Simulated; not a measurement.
# Lu2Se2Te4, r2SCAN: a self-consistent calculation at fixed positions

Program: an electronic-structure code (development build), plane waves with its own PAW datasets. The cell is a known structure type with other elements put in, then strained and with its atoms displaced. It was generated, and needn't be a real material.

## Input

Lengths are in Å, energies in eV and positions fractional. Keys for the starting density, mixing and convergence are left out.

```yaml
crystal:
  lattice:
    - [4.098574, 0.032308, -0.016631]
    - [1.954425, -12.18022, -0.031599]
    - [0.016639, -0.007934, -4.150486]
  atoms:
    - { symbol: Lu, position: [0.221263, 0.650535, 0.719363] }
    - { symbol: Lu, position: [0.842849, 0.351683, 0.311475] }
    - { symbol: Se, position: [0.295124, 0.382565, 0.721951] }
    - { symbol: Se, position: [0.718568, 0.59012, 0.235722] }
    - { symbol: Te, position: [0.92265, 0.14152, 0.745904] }
    - { symbol: Te, position: [0.062491, 0.874091, 0.239094] }
    - { symbol: Te, position: [0.513344, 0.865226, 0.722694] }
    - { symbol: Te, position: [0.446106, 0.148986, 0.243956] }
kpoints:
  mp_grid: { grid: [5, 2, 4], shift: [0.0, 0.5, 0.0] }
magnetization:
  spin_polarized: false
scf:
  occupations: { method: methfessel_paxton, width: 0.0242 }
  lower_state_search: "off"
hamiltonian:
  pseudopotentials: { kind: paw }
  xc: r2scan
basis:
  ecutwfc: 500
```

## Result

- Free energy: -68430.3742 eV per cell, -8553.7968 eV per atom (its zero depends on the PAW datasets)
- Energy extrapolated to zero smearing: -68430.3742 eV per cell
- Valence electrons: 146
- k-points at the start of the run: 20
- Spin: not polarised

Electrons near each atom are the smooth valence density's integral over a sphere (radii in Å: Lu 1.40, Se 1.40, Te 1.40). The spheres may overlap, only waves up to 11 Å⁻¹ are summed, and the values aren't ionic charges.

| Atom | Electrons |
|---|---|
| Lu 1 | 22.64 |
| Lu 2 | 22.80 |
| Se 3 | 15.21 |
| Se 4 | 15.12 |
| Te 5 | 14.20 |
| Te 6 | 14.17 |
| Te 7 | 14.21 |
| Te 8 | 14.20 |

Long-wave Fourier components of the smooth valence density, as its integral over the cell times exp(-iG·r), in electrons:

| h k l | d, Å | Re | Im |
|---|---|---|---|
| 0 1 0 | 12.195 | -13.5 | -3.82 |
| 0 2 0 | 6.098 | -14.7 | 2.35 |
| 0 0 1 | 4.150 | -13.6 | 0.76 |
| 0 3 0 | 4.065 | 7.57 | 7.13 |
| 1 0 0 | 4.052 | 6.73 | -4.57 |
| 1 1 0 | 4.031 | 13.5 | -6.32 |
| 0 1 1 | 3.934 | -8.83 | 4.90 |
| 0 1 -1 | 3.924 | 22.1 | 3.14 |
| 1 -1 0 | 3.683 | -20.5 | 3.64 |
| 1 2 0 | 3.637 | -8.50 | 10.5 |
| 0 2 1 | 3.437 | 15.0 | -12.4 |
| 0 2 -1 | 3.425 | -7.95 | -2.70 |
| 1 -2 0 | 3.162 | 2.37 | -0.07 |
| 1 3 0 | 3.114 | 5.97 | -8.85 |

This state isn't known to be the ground state.
